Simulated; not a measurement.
# Ge2Zn2K, PBE: a self-consistent calculation at fixed positions

Program: an electronic-structure code (development build), plane waves with its own PAW datasets. The cell is a known structure type with other elements put in, at an estimated volume. It was generated, and needn't be a real material.

## Input

Lengths are in Å, energies in eV and positions fractional. Keys for the starting density, mixing and convergence are left out.

```yaml
crystal:
  lattice:
    - [0.0, 4.376625, 0.0]
    - [4.376625, 0.0, 0.0]
    - [2.188312, 2.188312, -5.351495]
  atoms:
    - { symbol: Ge, position: [0.38734, 0.38734, 0.22532] }
    - { symbol: Ge, position: [0.61266, 0.61266, 0.77468] }
    - { symbol: Zn, position: [0.75, 0.25, 0.5] }
    - { symbol: Zn, position: [0.25, 0.75, 0.5] }
    - { symbol: K, position: [0.0, 0.0, 0.0] }
kpoints:
  mp_grid: { grid: [5, 5, 4], shift: [0.5, 0.5, 0.5] }
magnetization:
  spin_polarized: false
scf:
  occupations: { method: fermi_dirac }
  lower_state_search: "off"
hamiltonian:
  pseudopotentials: { kind: paw }
  xc: pbe
basis:
  ecutwfc: 420
```

## Result

- Free energy: -16766.2428 eV per cell, -3353.2486 eV per atom (its zero depends on the PAW datasets)
- Energy extrapolated to zero smearing: -16766.2184 eV per cell
- Valence electrons: 61
- k-points at the start of the run: 30
- Spin: not polarised

Electrons near each atom are the smooth valence density's integral over a sphere (radii in Å: Ge 1.40, Zn 1.40, K 1.40). The spheres may overlap, only waves up to 11 Å⁻¹ are summed, and the values aren't ionic charges.

| Atom | Electrons |
|---|---|
| Ge 1 | 13.05 |
| Ge 2 | 13.05 |
| Zn 3 | 11.26 |
| Zn 4 | 11.26 |
| K 5 | 7.89 |

Long-wave Fourier components of the smooth valence density, as its integral over the cell times exp(-iG·r), in electrons:

| h k l | d, Å | Re | Im |
|---|---|---|---|
| 0 0 1 | 5.351 | -10.1 | 0.00 |
| 0 1 0 | 4.051 | -10.7 | 0.00 |
| 0 1 1 | 4.051 | -10.7 | 0.00 |
| 1 0 0 | 4.051 | -10.7 | 0.00 |
| 1 0 1 | 4.051 | -10.7 | 0.00 |
| 1 1 1 | 3.095 | 7.67 | 0.00 |
| 1 -1 0 | 3.095 | 7.69 | 0.00 |
| 0 1 -1 | 2.765 | 14.4 | 0.00 |
| 1 0 -1 | 2.765 | 14.4 | 0.00 |
| 0 1 2 | 2.765 | 14.4 | 0.00 |
| 1 0 2 | 2.765 | 14.4 | 0.00 |
| 1 1 0 | 2.679 | 23.0 | 0.00 |
| 1 1 2 | 2.679 | 23.0 | 0.00 |
| 1 -1 1 | 2.679 | 23.0 | 0.00 |

This state isn't known to be the ground state.
